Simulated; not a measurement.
# CBH5, PBE: a self-consistent calculation at fixed positions

Program: an electronic-structure code (development build), plane waves with its own PAW datasets. The system is an isolated atom, molecule or cluster in a periodic box.

## Input

Lengths are in Å, energies in eV and positions fractional. Keys for the starting density, mixing and convergence are left out.

```yaml
crystal:
  lattice:
    - [10.834455, 0.0, 0.0]
    - [0.0, 9.938121, 0.0]
    - [0.0, 0.0, 10.559955]
  atoms:
    - { symbol: C, position: [0.443954725, 0.497701203, 0.465258889] }
    - { symbol: B, position: [0.551007784, 0.576944639, 0.522966459] }
    - { symbol: H, position: [0.4462482, 0.49637806, 0.363908894] }
    - { symbol: H, position: [0.446684268, 0.38667889, 0.504565628] }
    - { symbol: H, position: [0.354688961, 0.545930466, 0.489829242] }
    - { symbol: H, position: [0.645311039, 0.61245631, 0.467151593] }
    - { symbol: H, position: [0.549736789, 0.61332111, 0.636091106] }
kpoints:
  mp_grid: { grid: [1, 1, 1], shift: [0.0, 0.0, 0.0] }
magnetization:
  spin_polarized: false
scf:
  occupations: { method: gaussian, width: 0.1266 }
  lower_state_search: "off"
hamiltonian:
  pseudopotentials: { kind: paw }
  xc: pbe
total_charge: 1
basis:
  ecutwfc: 420
```

## Result

- Free energy: -477.1144 eV per cell, -68.1592 eV per atom (its zero depends on the PAW datasets)
- Energy extrapolated to zero smearing: -477.0787 eV per cell
- Valence electrons: 11
- k-points at the start of the run: 1
- Spin: not polarised

Electrons near each atom are the smooth valence density's integral over a sphere (radii in Å: C 1.06, B 1.15, H 0.66). The spheres may overlap, only waves up to 11 Å⁻¹ are summed, and the values aren't ionic charges.

| Atom | Electrons |
|---|---|
| C 1 | 4.49 |
| B 2 | 3.13 |
| H 3 | 0.82 |
| H 4 | 0.72 |
| H 5 | 0.78 |
| H 6 | 0.66 |
| H 7 | 0.65 |

Long-wave Fourier components of the smooth valence density, as its integral over the cell times exp(-iG·r), in electrons:

| h k l | d, Å | Re | Im |
|---|---|---|---|
| 1 0 0 | 10.835 | -9.44 | -0.82 |
| 0 0 1 | 10.560 | -9.86 | -0.67 |
| 0 1 0 | 9.938 | -9.59 | 1.86 |
| 1 0 1 | 7.562 | 7.75 | 1.33 |
| 1 0 -1 | 7.562 | 9.12 | 0.25 |
| 1 1 0 | 7.324 | 7.31 | -0.43 |
| 1 -1 0 | 7.324 | 9.22 | 2.47 |
| 0 1 1 | 7.237 | 8.16 | -0.80 |
| 0 1 -1 | 7.237 | 9.08 | -2.38 |
| 1 1 1 | 6.018 | -5.48 | -0.51 |
| 1 1 -1 | 6.018 | -7.62 | 1.03 |
| 1 -1 1 | 6.018 | -8.08 | -2.73 |
| 1 -1 -1 | 6.018 | -8.41 | -1.61 |
| 2 0 0 | 5.417 | 5.81 | 1.45 |

This state isn't known to be the ground state.
